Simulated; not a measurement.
# Sc2Ru2, PBE: a self-consistent calculation at fixed positions

Program: an electronic-structure code (development build), plane waves with its own PAW datasets. The cell is strained, with displaced atoms. It was generated, and needn't be a real material.

## Input

Lengths are in Å, energies in eV and positions fractional. Keys for the starting density, mixing and convergence are left out.

```yaml
crystal:
  lattice:
    - [3.266697, -0.128956, -3.244596]
    - [-0.012192, 3.157078, 0.116763]
    - [3.274012, 0.104571, 3.251911]
  atoms:
    - { symbol: Sc, position: [0.966987, 0.553527, 0.521341] }
    - { symbol: Sc, position: [0.4665, 0.47922, 0.987121] }
    - { symbol: Ru, position: [0.959436, 0.938013, 0.951284] }
    - { symbol: Ru, position: [0.492676, 0.027515, 0.467146] }
kpoints:
  mp_grid: { grid: [4, 6, 4], shift: [0.0, 0.0, 0.0] }
magnetization:
  spin_polarized: false
scf:
  occupations: { method: fermi_dirac }
  lower_state_search: "off"
hamiltonian:
  pseudopotentials: { kind: paw }
  xc: pbe
basis:
  ecutwfc: 420
```

## Result

- Free energy: -16030.4507 eV per cell, -4007.6127 eV per atom (its zero depends on the PAW datasets)
- Energy extrapolated to zero smearing: -16030.3971 eV per cell
- Valence electrons: 54
- k-points at the start of the run: 52
- Spin: not polarised

Electrons near each atom are the smooth valence density's integral over a sphere (radii in Å: Sc 1.40, Ru 1.40). The spheres may overlap, only waves up to 11 Å⁻¹ are summed, and the values aren't ionic charges.

| Atom | Electrons |
|---|---|
| Sc 1 | 10.00 |
| Sc 2 | 9.86 |
| Ru 3 | 15.25 |
| Ru 4 | 15.17 |

Long-wave Fourier components of the smooth valence density, as its integral over the cell times exp(-iG·r), in electrons:

| h k l | d, Å | Re | Im |
|---|---|---|---|
| 0 0 1 | 4.611 | -0.29 | 3.08 |
| 1 0 0 | 4.598 | -0.38 | 2.64 |
| 1 0 1 | 3.270 | 5.62 | 5.76 |
| 1 0 -1 | 3.242 | 7.51 | -5.39 |
| 0 1 0 | 3.151 | 6.50 | 3.46 |
| 1 -1 0 | 2.671 | 0.93 | -5.55 |
| 0 1 1 | 2.659 | -2.51 | 1.44 |
| 0 1 -1 | 2.547 | 0.51 | 2.32 |
| 1 1 0 | 2.533 | -1.84 | 8.39 |
| 1 -1 -1 | 2.346 | 22.8 | 0.05 |
| 0 0 2 | 2.305 | 21.9 | 6.50 |
| 2 0 0 | 2.299 | 22.2 | 8.10 |
| 1 -1 1 | 2.278 | 22.5 | 6.81 |
| 1 1 1 | 2.260 | 19.9 | 6.93 |

This state isn't known to be the ground state.
